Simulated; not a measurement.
# ZrCaNi2O7, PBE: a self-consistent calculation at fixed positions

Program: an electronic-structure code (development build), plane waves with its own PAW datasets. The cell is a known structure type with other elements put in, at an estimated volume. It was generated, and needn't be a real material.

## Input

Lengths are in Å, energies in eV and positions fractional. Keys for the starting density, mixing and convergence are left out.

```yaml
crystal:
  lattice:
    - [3.348871, 4.232031, 0.0]
    - [3.348871, -4.232031, 0.0]
    - [0.928085, 0.0, -4.485494]
  atoms:
    - { symbol: Zr, position: [0.314, 0.686, 0.5] }
    - { symbol: Ca, position: [0.7063, 0.2937, 0.5] }
    - { symbol: Ni, position: [0.2043, 0.2203, 0.0813] }
    - { symbol: Ni, position: [0.7797, 0.7957, 0.9187] }
    - { symbol: O, position: [0.9387, 0.0613, 0.0] }
    - { symbol: O, position: [0.3734, 0.3734, 0.7804] }
    - { symbol: O, position: [0.6266, 0.6266, 0.2196] }
    - { symbol: O, position: [0.3434, 0.0336, 0.2595] }
    - { symbol: O, position: [0.9664, 0.6566, 0.7405] }
    - { symbol: O, position: [0.1179, 0.4101, 0.2897] }
    - { symbol: O, position: [0.5899, 0.8821, 0.7103] }
kpoints:
  mp_grid: { grid: [4, 4, 4], shift: [0.0, 0.0, 0.5] }
magnetization:
  spin_polarized: false
scf:
  occupations: { method: fermi_dirac }
  lower_state_search: "off"
hamiltonian:
  pseudopotentials: { kind: paw }
  xc: pbe
basis:
  ecutwfc: 420
```

## Result

- Free energy: -21647.7314 eV per cell, -1967.9756 eV per atom (its zero depends on the PAW datasets)
- Energy extrapolated to zero smearing: -21647.6151 eV per cell
- Valence electrons: 100
- k-points at the start of the run: 20
- Spin: not polarised

Electrons near each atom are the smooth valence density's integral over a sphere (radii in Å: Zr 1.40, Ca 1.40, Ni 1.38, O 0.95). The spheres may overlap, only waves up to 11 Å⁻¹ are summed, and the values aren't ionic charges.

| Atom | Electrons |
|---|---|
| Zr 1 | 10.68 |
| Ca 2 | 8.70 |
| Ni 3 | 21.68 |
| Ni 4 | 21.68 |
| O 5 | 5.94 |
| O 6 | 5.91 |
| O 7 | 5.91 |
| O 8 | 5.87 |
| O 9 | 5.87 |
| O 10 | 5.91 |
| O 11 | 5.91 |

Long-wave Fourier components of the smooth valence density, as its integral over the cell times exp(-iG·r), in electrons:

| h k l | d, Å | Re | Im |
|---|---|---|---|
| 0 1 0 | 5.184 | 0.89 | 2.51 |
| 1 0 0 | 5.184 | 0.89 | -2.51 |
| 0 0 1 | 4.486 | 15.2 | 0.00 |
| 1 -1 0 | 4.232 | 26.2 | 9.04 |
| 0 1 1 | 3.698 | -4.01 | -2.05 |
| 1 0 1 | 3.698 | -4.01 | 2.05 |
| 1 1 0 | 3.279 | -23.8 | 0.00 |
| 0 1 -1 | 3.152 | 29.3 | -3.08 |
| 1 0 -1 | 3.152 | 29.3 | 3.08 |
| 1 -1 1 | 3.078 | 38.3 | 2.49 |
| 1 -1 -1 | 3.078 | 38.3 | 2.49 |
| 1 1 1 | 2.947 | -44.2 | 0.00 |
| 0 2 0 | 2.592 | -22.5 | 0.78 |
| 2 0 0 | 2.592 | -22.5 | -0.78 |

This state isn't known to be the ground state.
